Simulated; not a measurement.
# Si3NiSr, a composed functional: a self-consistent calculation at fixed positions

Program: an electronic-structure code (development build), plane waves with its own PAW datasets. The cell is a known structure type with other elements put in, then strained and with its atoms displaced. It was generated, and needn't be a real material.

## Input

Lengths are in Å, energies in eV and positions fractional. Keys for the starting density, mixing and convergence are left out.

```yaml
crystal:
  lattice:
    - [-0.078836, 4.169167, 0.009657]
    - [4.333813, -0.078836, -0.050372]
    - [2.185299, 2.034083, -5.180136]
  atoms:
    - { symbol: Si, position: [0.727635, 0.273851, 0.50619] }
    - { symbol: Si, position: [0.230121, 0.753259, 0.483638] }
    - { symbol: Si, position: [0.43191, 0.489639, 0.124081] }
    - { symbol: Ni, position: [0.699104, 0.685375, 0.674355], spin: 2.0 }
    - { symbol: Sr, position: [0.975882, 0.930733, 0.027141] }
kpoints:
  mp_grid: { grid: [3, 3, 2], shift: [0, 0, 0] }
magnetization:
  spin_polarized: true
scf:
  occupations: { method: fermi_dirac }
hamiltonian:
  pseudopotentials: { kind: paw }
  xc:
    exchange: hjs_pbesol
    correlation: pbesol
    exx: { coeff: 0.203, omega: 0.259 }
basis:
  ecutwfc: 420
```

## Result

The hybrid ran on the mesh above. Its free energy and density were then corrected to a 5×5×4 mesh, by adding the change that a PBEsol run showed between the two meshes.

- Free energy: -11194.2966 eV per cell, -2238.8593 eV per atom (its zero depends on the PAW datasets)
- Valence electrons: 40
- k-points at the start of the run: 10
- Spin: collinear, with every site's spin moment under 0.01 μB

Electrons near each atom are the smooth valence density's integral over a sphere (radii in Å: Si 1.40, Ni 1.38, Sr 1.40). The spheres may overlap, only waves up to 11 Å⁻¹ are summed, and the values aren't ionic charges.

| Atom | Electrons |
|---|---|
| Si 1 | 3.19 |
| Si 2 | 3.40 |
| Si 3 | 3.26 |
| Ni 4 | 18.19 |
| Sr 5 | 8.21 |

Long-wave Fourier components of the smooth valence density, as its integral over the cell times exp(-iG·r), in electrons:

| h k l | d, Å | Re | Im |
|---|---|---|---|
| 0 0 1 | 5.159 | -3.49 | 11.2 |
| 0 1 1 | 4.026 | -4.74 | -8.96 |
| 0 1 0 | 3.961 | -2.65 | 16.6 |
| 1 0 0 | 3.869 | -0.52 | 14.6 |
| 1 0 1 | 3.859 | -6.61 | -10.3 |
| 1 -1 0 | 3.060 | 17.2 | -2.62 |
| 1 1 1 | 2.949 | 15.7 | -3.59 |
| 0 1 2 | 2.724 | 16.5 | -1.62 |
| 0 1 -1 | 2.664 | 15.6 | 0.79 |
| 1 0 -1 | 2.657 | 16.2 | -1.45 |
| 1 -1 -1 | 2.654 | -1.44 | -10.4 |
| 1 0 2 | 2.647 | 15.9 | -3.87 |
| 1 -1 1 | 2.610 | 0.37 | 10.2 |
| 0 0 2 | 2.579 | -2.70 | -12.0 |

This state isn't known to be the ground state.
